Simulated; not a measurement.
# Pb4O4H4Br4, a composed functional: a self-consistent calculation at fixed positions

Program: an electronic-structure code (development build), plane waves with its own PAW datasets. The cell is a known structure type with other elements put in, then strained and with its atoms displaced. It was generated, and needn't be a real material.

## Input

Lengths are in Å, energies in eV and positions fractional. Keys for the starting density, mixing and convergence are left out.

```yaml
crystal:
  lattice:
    - [7.625446, -0.013721, -0.008302]
    - [-0.007384, 4.042529, -0.005095]
    - [-0.011112, -0.012672, 10.157686]
  atoms:
    - { symbol: Pb, position: [0.805661, 0.245744, 0.585566] }
    - { symbol: Pb, position: [0.681913, 0.738464, 0.082489] }
    - { symbol: Pb, position: [0.32603, 0.252803, 0.919185] }
    - { symbol: Pb, position: [0.180646, 0.75714, 0.41653] }
    - { symbol: O, position: [0.8674, 0.74099, 0.469711] }
    - { symbol: O, position: [0.612982, 0.240347, 0.973826] }
    - { symbol: O, position: [0.383333, 0.751137, 0.022751] }
    - { symbol: O, position: [0.130569, 0.264284, 0.525073] }
    - { symbol: H, position: [0.761905, 0.747687, 0.407454] }
    - { symbol: H, position: [0.744789, 0.257752, 0.908801] }
    - { symbol: H, position: [0.261688, 0.740911, 0.089693] }
    - { symbol: H, position: [0.242992, 0.258789, 0.590415] }
    - { symbol: Br, position: [0.547393, 0.249018, 0.318011] }
    - { symbol: Br, position: [0.952569, 0.740318, 0.821332] }
    - { symbol: Br, position: [0.038032, 0.25988, 0.184588] }
    - { symbol: Br, position: [0.448775, 0.749266, 0.682369] }
kpoints:
  mp_grid: { grid: [3, 5, 2], shift: [0.5, 0.5, 0.0] }
magnetization:
  spin_polarized: false
scf:
  occupations: { method: gaussian, width: 0.062 }
  lower_state_search: "off"
hamiltonian:
  pseudopotentials: { kind: paw }
  xc:
    exchange: { pbe: { weight: 1.0, kappa: 1.257, mu: 0.2047 } }
    correlation: { pbe: { weight: 1.0, beta: 0.0674 } }
basis:
  ecutwfc: 420
```

## Result

- Free energy: -61016.1064 eV per cell, -3813.5067 eV per atom (its zero depends on the PAW datasets)
- Energy extrapolated to zero smearing: -61016.1064 eV per cell
- Valence electrons: 112
- k-points at the start of the run: 16
- Spin: not polarised

Electrons near each atom are the smooth valence density's integral over a sphere (radii in Å: Pb 1.40, O 0.95, H 0.66, Br 1.40). The spheres may overlap, only waves up to 11 Å⁻¹ are summed, and the values aren't ionic charges.

| Atom | Electrons |
|---|---|
| Pb 1 | 11.81 |
| Pb 2 | 11.87 |
| Pb 3 | 11.92 |
| Pb 4 | 11.86 |
| O 5 | 5.78 |
| O 6 | 5.69 |
| O 7 | 5.72 |
| O 8 | 5.74 |
| H 9 | 0.92 |
| H 10 | 0.62 |
| H 11 | 0.69 |
| H 12 | 0.80 |
| Br 13 | 6.06 |
| Br 14 | 6.05 |
| Br 15 | 6.06 |
| Br 16 | 6.07 |

Long-wave Fourier components of the smooth valence density, as its integral over the cell times exp(-iG·r), in electrons:

| h k l | d, Å | Re | Im |
|---|---|---|---|
| 0 0 1 | 10.158 | 0.31 | -0.15 |
| 1 0 0 | 7.625 | -2.02 | 0.81 |
| 1 0 -1 | 6.105 | -23.5 | 1.00 |
| 1 0 1 | 6.092 | -23.2 | -0.95 |
| 0 0 2 | 5.079 | 29.8 | 0.63 |
| 1 0 -2 | 4.231 | -21.4 | -0.82 |
| 1 0 2 | 4.223 | 18.2 | 0.13 |
| 0 1 0 | 4.043 | -1.22 | -0.01 |
| 2 0 0 | 3.813 | -12.5 | 0.13 |
| 0 1 -1 | 3.759 | -8.32 | -0.09 |
| 0 1 1 | 3.753 | 7.47 | 0.21 |
| 1 -1 0 | 3.577 | -0.56 | -1.32 |
| 2 0 -1 | 3.572 | 20.5 | 2.22 |
| 2 0 1 | 3.567 | -13.6 | 1.20 |

This state isn't known to be the ground state.
